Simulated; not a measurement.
# Pd5Pb4As2, r2SCAN: a self-consistent calculation at fixed positions

Program: an electronic-structure code (development build), plane waves with its own PAW datasets. The cell is a crystal's, with a point defect. It was generated, and needn't be a real material.

## Input

Lengths are in Å, energies in eV and positions fractional. Keys for the starting density, mixing and convergence are left out.

```yaml
crystal:
  lattice:
    - [5.850259, 3.371119, 0.003437]
    - [5.805804, -3.294294, -0.012317]
    - [0.004349, -0.013336, -5.711095]
  atoms:
    - { symbol: Pd, position: [0.953982, 0.025324, 0.974349] }
    - { symbol: Pd, position: [0.088413, 0.910197, 0.462929] }
    - { symbol: Pb, position: [0.651726, 0.942275, 0.664044] }
    - { symbol: Pb, position: [0.342331, 0.981398, 0.248083] }
    - { symbol: Pb, position: [0.958454, 0.361057, 0.62061] }
    - { symbol: Pb, position: [0.953489, 0.675009, 0.152922] }
    - { symbol: As, position: [0.258242, 0.73173, 0.7734] }
    - { symbol: As, position: [0.745032, 0.226278, 0.281801] }
    - { symbol: Pd, position: [0.449763, 0.341944, 0.967153] }
    - { symbol: Pd, position: [0.600175, 0.649825, 0.476738] }
    - { symbol: Pd, position: [0.60932, 0.634509, 0.013348] }
kpoints:
  mp_grid: { grid: [3, 3, 3], shift: [0.5, 0.5, 0.0] }
magnetization:
  spin_polarized: false
scf:
  occupations: { method: fermi_dirac, width: 0.015 }
  lower_state_search: "off"
hamiltonian:
  pseudopotentials: { kind: paw }
  xc: r2scan
basis:
  ecutwfc: 500
```

## Result

- Free energy: -92338.2986 eV per cell, -8394.3908 eV per atom (its zero depends on the PAW datasets)
- Energy extrapolated to zero smearing: -92338.2978 eV per cell
- Valence electrons: 176
- k-points at the start of the run: 14
- Spin: not polarised

Electrons near each atom are the smooth valence density's integral over a sphere (radii in Å: Pd 1.40, Pb 1.40, As 1.40). The spheres may overlap, only waves up to 11 Å⁻¹ are summed, and the values aren't ionic charges.

| Atom | Electrons |
|---|---|
| Pd 1 | 17.77 |
| Pd 2 | 17.99 |
| Pb 3 | 12.19 |
| Pb 4 | 12.48 |
| Pb 5 | 12.22 |
| Pb 6 | 12.17 |
| As 7 | 14.74 |
| As 8 | 14.48 |
| Pd 9 | 17.31 |
| Pd 10 | 17.95 |
| Pd 11 | 17.60 |

Long-wave Fourier components of the smooth valence density, as its integral over the cell times exp(-iG·r), in electrons:

| h k l | d, Å | Re | Im |
|---|---|---|---|
| 1 1 0 | 5.828 | 35.1 | -17.0 |
| 1 0 0 | 5.819 | -3.53 | 16.7 |
| 0 1 0 | 5.753 | 10.5 | 24.2 |
| 0 0 1 | 5.711 | 7.68 | -4.56 |
| 1 0 -1 | 4.083 | -19.2 | 0.87 |
| 1 1 1 | 4.082 | 0.32 | 22.1 |
| 1 1 -1 | 4.076 | 13.3 | 22.0 |
| 1 0 1 | 4.069 | -0.19 | -2.51 |
| 0 1 1 | 4.063 | -15.2 | -14.9 |
| 0 1 -1 | 4.043 | -3.82 | -3.58 |
| 2 1 0 | 3.376 | 23.5 | 0.70 |
| 1 2 0 | 3.337 | 35.5 | 7.30 |
| 1 -1 0 | 3.333 | 14.3 | -6.58 |
| 2 2 0 | 2.914 | 2.11 | 10.3 |

This state isn't known to be the ground state.
